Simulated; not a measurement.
# F38, PBE: a self-consistent calculation at fixed positions

Program: an electronic-structure code (development build), plane waves with its own PAW datasets. The cell is a slab in vacuum. It was generated, and needn't be a real material.

## Input

Lengths are in Å, energies in eV and positions fractional. Keys for the starting density, mixing and convergence are left out.

```yaml
crystal:
  lattice:
    - [2.396113, 0.0, 0.0]
    - [-1.236511, 2.065388, 0.0]
    - [0.0, 0.0, 97.84807788]
  atoms:
    - { symbol: F, position: [0.312577, 0.678786, 0.1093827] }
    - { symbol: F, position: [0.403756, 0.662995, 0.15389526] }
    - { symbol: F, position: [0.327088, 0.698941, 0.19706506] }
    - { symbol: F, position: [0.296285, 0.617547, 0.24169251] }
    - { symbol: F, position: [0.326331, 0.635159, 0.28697041] }
    - { symbol: F, position: [0.344339, 0.653279, 0.33327461] }
    - { symbol: F, position: [0.32671, 0.592614, 0.37672971] }
    - { symbol: F, position: [0.234604, 0.598263, 0.42219748] }
    - { symbol: F, position: [0.294297, 0.587424, 0.46569445] }
    - { symbol: F, position: [0.267617, 0.561334, 0.51221968] }
    - { symbol: F, position: [0.320323, 0.58989, 0.55680526] }
    - { symbol: F, position: [0.202831, 0.606427, 0.60088938] }
    - { symbol: F, position: [0.279127, 0.575421, 0.64506795] }
    - { symbol: F, position: [0.288768, 0.57016, 0.69005666] }
    - { symbol: F, position: [0.297276, 0.595381, 0.73383406] }
    - { symbol: F, position: [0.327657, 0.603908, 0.77953065] }
    - { symbol: F, position: [0.251444, 0.626695, 0.82411624] }
    - { symbol: F, position: [0.272206, 0.590305, 0.86936687] }
    - { symbol: F, position: [0.318027, 0.592646, 0.91313064] }
    - { symbol: F, position: [0.69041, 0.321, 0.08686936] }
    - { symbol: F, position: [0.683402, 0.309916, 0.13141795] }
    - { symbol: F, position: [0.665111, 0.313788, 0.17525085] }
    - { symbol: F, position: [0.729301, 0.359894, 0.22040606] }
    - { symbol: F, position: [0.634612, 0.318662, 0.26530713] }
    - { symbol: F, position: [0.582319, 0.275802, 0.31071648] }
    - { symbol: F, position: [0.63542, 0.291163, 0.35445979] }
    - { symbol: F, position: [0.655684, 0.315933, 0.39988083] }
    - { symbol: F, position: [0.670623, 0.345129, 0.4428851] }
    - { symbol: F, position: [0.58516, 0.241623, 0.48995172] }
    - { symbol: F, position: [0.657415, 0.237392, 0.53312638] }
    - { symbol: F, position: [0.623973, 0.233312, 0.57888919] }
    - { symbol: F, position: [0.603212, 0.260073, 0.62347088] }
    - { symbol: F, position: [0.618125, 0.273949, 0.66719765] }
    - { symbol: F, position: [0.680093, 0.266695, 0.71326913] }
    - { symbol: F, position: [0.661157, 0.348463, 0.75865511] }
    - { symbol: F, position: [0.599903, 0.256706, 0.80129813] }
    - { symbol: F, position: [0.59107, 0.234026, 0.84666171] }
    - { symbol: F, position: [0.653366, 0.238751, 0.89119764] }
kpoints:
  mp_grid: { grid: [9, 8, 1], shift: [0.5, 0.0, 0.0] }
magnetization:
  spin_polarized: false
scf:
  occupations: { method: cold, width: 0.0208 }
  lower_state_search: "off"
hamiltonian:
  pseudopotentials: { kind: paw }
  xc: pbe
efield:
  axis: 3
  dipole_correction: true
basis:
  ecutwfc: 420
```

## Result

- Free energy: -30571.9181 eV per cell, -804.5242 eV per atom (its zero depends on the PAW datasets)
- Energy extrapolated to zero smearing: -30571.9184 eV per cell
- Valence electrons: 266
- k-points at the start of the run: 37
- Spin: not polarised

Electrons near each atom are the smooth valence density's integral over a sphere (radii in Å: F 0.96). The spheres may overlap, only waves up to 11 Å⁻¹ are summed, and the values aren't ionic charges.

| Atom | Electrons |
|---|---|
| F 1 | 6.26 |
| F 2 | 6.26 |
| F 3 | 6.26 |
| F 4 | 6.26 |
| F 5 | 6.26 |
| F 6 | 6.26 |
| F 7 | 6.26 |
| F 8 | 6.26 |
| F 9 | 6.26 |
| F 10 | 6.26 |
| F 11 | 6.26 |
| F 12 | 6.26 |
| F 13 | 6.26 |
| F 14 | 6.26 |
| F 15 | 6.26 |
| F 16 | 6.26 |
| F 17 | 6.26 |
| F 18 | 6.26 |
| F 19 | 6.25 |
| F 20 | 6.25 |
| F 21 | 6.26 |
| F 22 | 6.26 |
| F 23 | 6.26 |
| F 24 | 6.26 |
| F 25 | 6.26 |
| F 26 | 6.26 |
| F 27 | 6.26 |
| F 28 | 6.26 |
| F 29 | 6.26 |
| F 30 | 6.26 |
| F 31 | 6.26 |
| F 32 | 6.26 |
| F 33 | 6.26 |
| F 34 | 6.26 |
| F 35 | 6.26 |
| F 36 | 6.26 |
| F 37 | 6.26 |
| F 38 | 6.26 |

Long-wave Fourier components of the smooth valence density, as its integral over the cell times exp(-iG·r), in electrons:

| h k l | d, Å | Re | Im |
|---|---|---|---|
| 0 0 1 | 97.848 | -45.3 | 0.09 |
| 0 0 2 | 48.924 | -40.6 | -0.25 |
| 0 0 3 | 32.616 | -33.3 | -0.06 |
| 0 0 4 | 24.462 | -24.9 | 0.36 |
| 0 0 5 | 19.570 | -13.0 | 0.78 |
| 0 0 6 | 16.308 | -4.98 | -0.06 |
| 0 0 7 | 13.978 | 2.25 | -0.50 |
| 0 0 8 | 12.231 | 7.97 | -1.22 |
| 0 0 9 | 10.872 | 11.4 | 0.43 |
| 0 0 10 | 9.785 | 10.2 | -1.16 |
| 0 0 11 | 8.895 | 8.44 | 3.66 |
| 0 0 12 | 8.154 | 5.48 | -1.89 |
| 0 0 13 | 7.527 | -1.35 | -0.10 |
| 0 0 14 | 6.989 | 0.17 | -1.15 |

This state isn't known to be the ground state.
